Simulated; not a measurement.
# Gd3Mg9, a composed functional: a self-consistent calculation at fixed positions

Program: an electronic-structure code (development build), plane waves with its own PAW datasets. The cell is a slab in vacuum. It was generated, and needn't be a real material.

## Input

Lengths are in Å, energies in eV and positions fractional. Keys for the starting density, mixing and convergence are left out.

```yaml
crystal:
  lattice:
    - [5.136652, 0.0, 0.0]
    - [2.790828, -4.431519, 0.0]
    - [0.0, 0.0, 28.19363267]
  atoms:
    - { symbol: Gd, position: [0.223331, 0.232384, 0.3787254] }
    - { symbol: Gd, position: [0.515338, 0.579449, 0.52731666] }
    - { symbol: Gd, position: [0.839815, 0.980508, 0.66858743] }
    - { symbol: Mg, position: [0.565319, 0.534166, 0.30148651] }
    - { symbol: Mg, position: [0.890296, 0.917639, 0.45300027] }
    - { symbol: Mg, position: [0.21911, 0.202353, 0.59780832] }
    - { symbol: Mg, position: [0.52681, 0.577594, 0.41626184] }
    - { symbol: Mg, position: [0.855172, 0.944023, 0.56716324] }
    - { symbol: Mg, position: [0.183506, 0.285736, 0.69851349] }
    - { symbol: Mg, position: [0.917965, 0.843462, 0.33570552] }
    - { symbol: Mg, position: [0.152647, 0.225182, 0.4867478] }
    - { symbol: Mg, position: [0.508471, 0.641159, 0.63490993] }
kpoints:
  mp_grid: { grid: [4, 4, 1], shift: [0.5, 0.5, 0.0] }
magnetization:
  spin_polarized: false
scf:
  occupations: { method: cold, width: 0.1054 }
  lower_state_search: "off"
hamiltonian:
  pseudopotentials: { kind: paw }
  xc: { exchange: { pbe: 0.23, slater: 0.77 }, correlation: pbesol }
efield:
  axis: 3
  dipole_correction: true
  amplitude: -0.132
basis:
  ecutwfc: 420
```

## Result

- Free energy: -44456.2738 eV per cell, -3704.6895 eV per atom (its zero depends on the PAW datasets)
- Energy extrapolated to zero smearing: -44456.1402 eV per cell
- Valence electrons: 144
- k-points at the start of the run: 8
- Spin: not polarised

Electrons near each atom are the smooth valence density's integral over a sphere (radii in Å: Gd 1.40, Mg 1.40). The spheres may overlap, only waves up to 11 Å⁻¹ are summed, and the values aren't ionic charges.

| Atom | Electrons |
|---|---|
| Gd 1 | 15.88 |
| Gd 2 | 15.92 |
| Gd 3 | 15.94 |
| Mg 4 | 8.75 |
| Mg 5 | 8.92 |
| Mg 6 | 9.00 |
| Mg 7 | 8.98 |
| Mg 8 | 9.04 |
| Mg 9 | 8.92 |
| Mg 10 | 8.91 |
| Mg 11 | 9.01 |
| Mg 12 | 9.02 |

Long-wave Fourier components of the smooth valence density, as its integral over the cell times exp(-iG·r), in electrons:

| h k l | d, Å | Re | Im |
|---|---|---|---|
| 0 0 1 | 28.194 | -102 | 6.34 |
| 0 0 2 | 14.097 | 19.2 | -5.41 |
| 0 0 3 | 9.398 | 30.8 | -1.08 |
| 0 0 4 | 7.048 | -20.7 | 4.68 |
| 0 0 5 | 5.639 | -11.4 | -0.32 |
| 0 0 6 | 4.699 | 20.1 | -8.00 |
| 1 1 0 | 4.540 | 6.87 | -3.09 |
| 1 1 1 | 4.482 | -11.1 | 3.74 |
| 1 1 -1 | 4.482 | -1.94 | 6.64 |
| 0 1 0 | 4.431 | 3.87 | -3.58 |
| 0 1 1 | 4.378 | 1.65 | 14.1 |
| 0 1 -1 | 4.378 | -6.82 | -11.0 |
| 1 0 0 | 4.346 | 0.35 | -2.15 |
| 1 1 2 | 4.321 | 9.13 | -15.2 |

This state isn't known to be the ground state.
